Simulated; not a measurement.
# CaSb2O6, PBE: a self-consistent calculation at fixed positions

Program: an electronic-structure code (development build), plane waves with its own PAW datasets. The cell is strained, with displaced atoms. It was generated, and needn't be a real material.

## Input

Lengths are in Å, energies in eV and positions fractional. Keys for the starting density, mixing and convergence are left out.

```yaml
crystal:
  lattice:
    - [5.059146, -0.032777, 0.035732]
    - [-2.557959, 4.442805, 0.030208]
    - [0.034242, 0.053197, 4.881304]
  atoms:
    - { symbol: Ca, position: [0.025103, 0.06873, 0.991746] }
    - { symbol: Sb, position: [0.272989, 0.622446, 0.467743] }
    - { symbol: Sb, position: [0.637644, 0.324524, 0.513394] }
    - { symbol: O, position: [0.33075, 0.979035, 0.284579] }
    - { symbol: O, position: [0.962544, 0.362281, 0.313828] }
    - { symbol: O, position: [0.653853, 0.638275, 0.26233] }
    - { symbol: O, position: [0.030955, 0.616834, 0.701227] }
    - { symbol: O, position: [0.591161, 0.006539, 0.733604] }
    - { symbol: O, position: [0.38466, 0.342317, 0.739201] }
kpoints:
  mp_grid: { grid: [4, 4, 4], shift: [0.0, 0.0, 0.0] }
magnetization:
  spin_polarized: false
scf:
  occupations: { method: fermi_dirac }
  lower_state_search: "off"
hamiltonian:
  pseudopotentials: { kind: paw }
  xc: pbe
basis:
  ecutwfc: 420
```

## Result

- Free energy: -18184.7593 eV per cell, -2020.5288 eV per atom (its zero depends on the PAW datasets)
- Energy extrapolated to zero smearing: -18184.7593 eV per cell
- Valence electrons: 76
- k-points at the start of the run: 36
- Spin: not polarised

Electrons near each atom are the smooth valence density's integral over a sphere (radii in Å: Ca 1.40, Sb 1.40, O 0.95). The spheres may overlap, only waves up to 11 Å⁻¹ are summed, and the values aren't ionic charges.

| Atom | Electrons |
|---|---|
| Ca 1 | 8.69 |
| Sb 2 | 15.37 |
| Sb 3 | 15.10 |
| O 4 | 5.83 |
| O 5 | 6.17 |
| O 6 | 5.70 |
| O 7 | 6.06 |
| O 8 | 5.80 |
| O 9 | 5.97 |

Long-wave Fourier components of the smooth valence density, as its integral over the cell times exp(-iG·r), in electrons:

| h k l | d, Å | Re | Im |
|---|---|---|---|
| 0 0 1 | 4.880 | -21.6 | -0.56 |
| 0 1 0 | 4.425 | -9.41 | -5.57 |
| 1 -1 0 | 4.417 | -10.1 | -2.40 |
| 1 0 0 | 4.367 | -5.35 | -4.33 |
| 0 1 1 | 3.314 | 21.7 | 1.02 |
| 1 0 1 | 3.292 | 11.3 | -0.96 |
| 1 -1 1 | 3.277 | 19.5 | 2.37 |
| 1 -1 -1 | 3.272 | 16.1 | 3.86 |
| 0 1 -1 | 3.243 | 13.2 | -1.59 |
| 1 0 -1 | 3.217 | 11.3 | 3.71 |
| 1 -2 0 | 2.563 | 9.92 | 2.27 |
| 1 1 0 | 2.534 | 6.83 | 2.05 |
| 2 -1 0 | 2.529 | 5.71 | 8.34 |
| 0 0 2 | 2.440 | -1.98 | 3.60 |

This state isn't known to be the ground state.
